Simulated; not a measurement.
# F2Ba2O2Au, r2SCAN: a self-consistent calculation at fixed positions

Program: an electronic-structure code (development build), plane waves with its own PAW datasets. The cell is a known structure type with other elements put in, at an estimated volume. It was generated, and needn't be a real material.

## Input

Lengths are in Å, energies in eV and positions fractional. Keys for the starting density, mixing and convergence are left out.

```yaml
crystal:
  lattice:
    - [0.0, 4.233035, 0.0]
    - [4.233035, 0.0, 0.0]
    - [2.116518, 2.116518, -7.181119]
  atoms:
    - { symbol: F, position: [0.75, 0.25, 0.5] }
    - { symbol: F, position: [0.25, 0.75, 0.5] }
    - { symbol: Ba, position: [0.3652, 0.3652, 0.2696] }
    - { symbol: Ba, position: [0.6348, 0.6348, 0.7304] }
    - { symbol: O, position: [0.5, 0.0, 0.0] }
    - { symbol: O, position: [0.0, 0.5, 0.0] }
    - { symbol: Au, position: [0.0, 0.0, 0.0] }
kpoints:
  mp_grid: { grid: [5, 5, 3], shift: [0.5, 0.5, 0.0] }
magnetization:
  spin_polarized: false
scf:
  occupations: { method: fermi_dirac }
  lower_state_search: "off"
hamiltonian:
  pseudopotentials: { kind: paw }
  xc: r2scan
basis:
  ecutwfc: 500
```

## Result

- Free energy: -27856.6826 eV per cell, -3979.5261 eV per atom (its zero depends on the PAW datasets)
- Energy extrapolated to zero smearing: -27856.6557 eV per cell
- Valence electrons: 65
- k-points at the start of the run: 24
- Spin: not polarised

Electrons near each atom are the smooth valence density's integral over a sphere (radii in Å: F 0.96, Ba 1.40, O 0.95, Au 1.40). The spheres may overlap, only waves up to 11 Å⁻¹ are summed, and the values aren't ionic charges.

| Atom | Electrons |
|---|---|
| F 1 | 6.73 |
| F 2 | 6.73 |
| Ba 3 | 7.35 |
| Ba 4 | 7.35 |
| O 5 | 5.64 |
| O 6 | 5.64 |
| Au 7 | 17.96 |

Long-wave Fourier components of the smooth valence density, as its integral over the cell times exp(-iG·r), in electrons:

| h k l | d, Å | Re | Im |
|---|---|---|---|
| 0 0 1 | 7.181 | 13.3 | 0.00 |
| 0 1 0 | 4.060 | 7.21 | 0.00 |
| 0 1 1 | 4.060 | 7.21 | 0.00 |
| 1 0 0 | 4.060 | 7.21 | 0.00 |
| 1 0 1 | 4.060 | 7.21 | 0.00 |
| 0 0 2 | 3.591 | 26.6 | 0.00 |
| 0 1 2 | 3.171 | 18.5 | 0.00 |
| 1 0 2 | 3.171 | 18.5 | 0.00 |
| 0 1 -1 | 3.171 | 18.5 | 0.00 |
| 1 0 -1 | 3.171 | 18.5 | 0.00 |
| 1 -1 0 | 2.993 | -1.65 | 0.00 |
| 1 1 1 | 2.993 | -1.65 | 0.00 |
| 1 1 0 | 2.763 | 12.2 | 0.00 |
| 1 1 2 | 2.763 | 12.2 | 0.00 |

This state isn't known to be the ground state.
